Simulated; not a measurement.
# CsHgK3, r2SCAN0: a self-consistent calculation at fixed positions

Program: an electronic-structure code (development build), plane waves with its own PAW datasets. The cell is a known structure type with other elements put in, then strained and with its atoms displaced. It was generated, and needn't be a real material.

## Input

Lengths are in Å, energies in eV and positions fractional. Keys for the starting density, mixing and convergence are left out.

```yaml
crystal:
  lattice:
    - [5.580279, -0.09231, -0.10243]
    - [-0.09231, 5.363671, 0.014655]
    - [-0.10243, 0.014655, 5.504393]
  atoms:
    - { symbol: Cs, position: [0.999262, 0.003658, 0.023534] }
    - { symbol: Hg, position: [0.510163, 0.512799, 0.506357] }
    - { symbol: K, position: [0.985527, 0.51711, 0.507455] }
    - { symbol: K, position: [0.508025, 0.994324, 0.500104] }
    - { symbol: K, position: [0.490665, 0.502509, 0.011711] }
kpoints:
  mp_grid: { grid: [2, 2, 2], shift: [0, 0, 0] }
magnetization:
  spin_polarized: false
scf:
  occupations: { method: fermi_dirac, width: 0.0825 }
hamiltonian:
  pseudopotentials: { kind: paw }
  xc: r2scan0
basis:
  ecutwfc: 500
```

## Result

The hybrid ran on the mesh above. Its free energy and density were then corrected to a 3×4×3 mesh, by adding the change that an r2SCAN run showed between the two meshes.

- Free energy: -24133.6055 eV per cell, -4826.7211 eV per atom (its zero depends on the PAW datasets)
- Valence electrons: 56
- k-points at the start of the run: 8
- Spin: not polarised

Electrons near each atom are the smooth valence density's integral over a sphere (radii in Å: Cs 1.40, Hg 1.40, K 1.40). The spheres may overlap, only waves up to 11 Å⁻¹ are summed, and the values aren't ionic charges.

| Atom | Electrons |
|---|---|
| Cs 1 | 6.70 |
| Hg 2 | 18.90 |
| K 3 | 8.02 |
| K 4 | 8.06 |
| K 5 | 8.01 |

Long-wave Fourier components of the smooth valence density, as its integral over the cell times exp(-iG·r), in electrons:

| h k l | d, Å | Re | Im |
|---|---|---|---|
| 1 0 0 | 5.575 | -18.4 | 1.72 |
| 0 0 1 | 5.502 | -18.5 | -0.37 |
| 0 1 0 | 5.361 | -18.3 | 2.36 |
| 1 0 -1 | 3.990 | 13.7 | -1.60 |
| 1 -1 0 | 3.931 | 13.6 | 0.15 |
| 0 1 1 | 3.848 | 13.0 | -3.10 |
| 1 0 1 | 3.846 | 13.2 | -2.64 |
| 0 1 -1 | 3.831 | 13.2 | -0.99 |
| 1 1 0 | 3.801 | 12.9 | -1.78 |
| 1 -1 -1 | 3.244 | 5.82 | 1.48 |
| 1 1 -1 | 3.160 | 5.92 | 2.49 |
| 1 -1 1 | 3.155 | 5.80 | 0.24 |
| 1 1 1 | 3.096 | 5.94 | 1.26 |
| 2 0 0 | 2.788 | 27.9 | -0.58 |

This state isn't known to be the ground state.
